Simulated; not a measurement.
# KF3Co, RPBE: a self-consistent calculation at fixed positions

Program: an electronic-structure code (development build), plane waves with its own PAW datasets. The cell is strained, with displaced atoms. It was generated, and needn't be a real material.

## Input

Lengths are in Å, energies in eV and positions fractional. Keys for the starting density, mixing and convergence are left out.

```yaml
crystal:
  lattice:
    - [4.008275, -0.001127, 0.018734]
    - [-0.001127, 3.95455, 0.030454]
    - [0.018734, 0.030454, 4.084549]
  atoms:
    - { symbol: K, position: [0.970494, 0.040251, 0.970076] }
    - { symbol: F, position: [0.029846, 0.501677, 0.491262] }
    - { symbol: F, position: [0.485426, 0.029272, 0.516956] }
    - { symbol: F, position: [0.509277, 0.521404, 0.028171] }
    - { symbol: Co, position: [0.533962, 0.466384, 0.48715] }
kpoints:
  mp_grid: { grid: [5, 5, 5], shift: [0.0, 0.0, 0.0] }
magnetization:
  spin_polarized: true
scf:
  occupations: { method: fermi_dirac, width: 0.0231 }
hamiltonian:
  pseudopotentials: { kind: paw }
  xc: rpbe
basis:
  ecutwfc: 420
```

## Result

- Free energy: -9106.0908 eV per cell, -1821.2182 eV per atom (its zero depends on the PAW datasets)
- Energy extrapolated to zero smearing: -9106.0908 eV per cell
- Valence electrons: 47
- k-points at the start of the run: 63
- Spin: collinear
- Total spin moment of the cell: about 3.0 μB

Electrons near each atom are the smooth valence density's integral over a sphere (radii in Å: K 1.40, F 0.96, Co 1.39). The spheres may overlap, only waves up to 11 Å⁻¹ are summed, and the values aren't ionic charges. The spin moments are the program's own, from other spheres that don't overlap.

| Atom | Electrons | Spin moment, μB |
|---|---|---|
| K 1 | 7.87 | 0.00 |
| F 2 | 6.76 | 0.08 |
| F 3 | 6.81 | 0.10 |
| F 4 | 6.76 | 0.08 |
| Co 5 | 17.10 | 2.35 |

Long-wave Fourier components of the smooth valence density, as its integral over the cell times exp(-iG·r), in electrons:

| h k l | d, Å | Re | Im |
|---|---|---|---|
| 0 0 1 | 4.084 | -14.0 | -0.72 |
| 1 0 0 | 4.008 | -13.7 | 2.75 |
| 0 1 0 | 3.954 | -13.8 | -4.71 |
| 1 0 1 | 2.874 | 11.3 | 2.06 |
| 0 1 1 | 2.863 | 11.6 | 6.66 |
| 1 0 -1 | 2.848 | 11.2 | -1.83 |
| 0 1 -1 | 2.820 | 10.9 | -0.62 |
| 1 -1 0 | 2.816 | 10.3 | -3.08 |
| 1 1 0 | 2.814 | 11.5 | 0.18 |
| 1 1 1 | 2.336 | 6.53 | -3.69 |
| 1 -1 -1 | 2.323 | 7.53 | 8.03 |
| 1 -1 1 | 2.314 | 6.68 | 5.61 |
| 1 1 -1 | 2.299 | 6.57 | -1.20 |
| 0 0 2 | 2.042 | 24.4 | 0.84 |

This state isn't known to be the ground state.
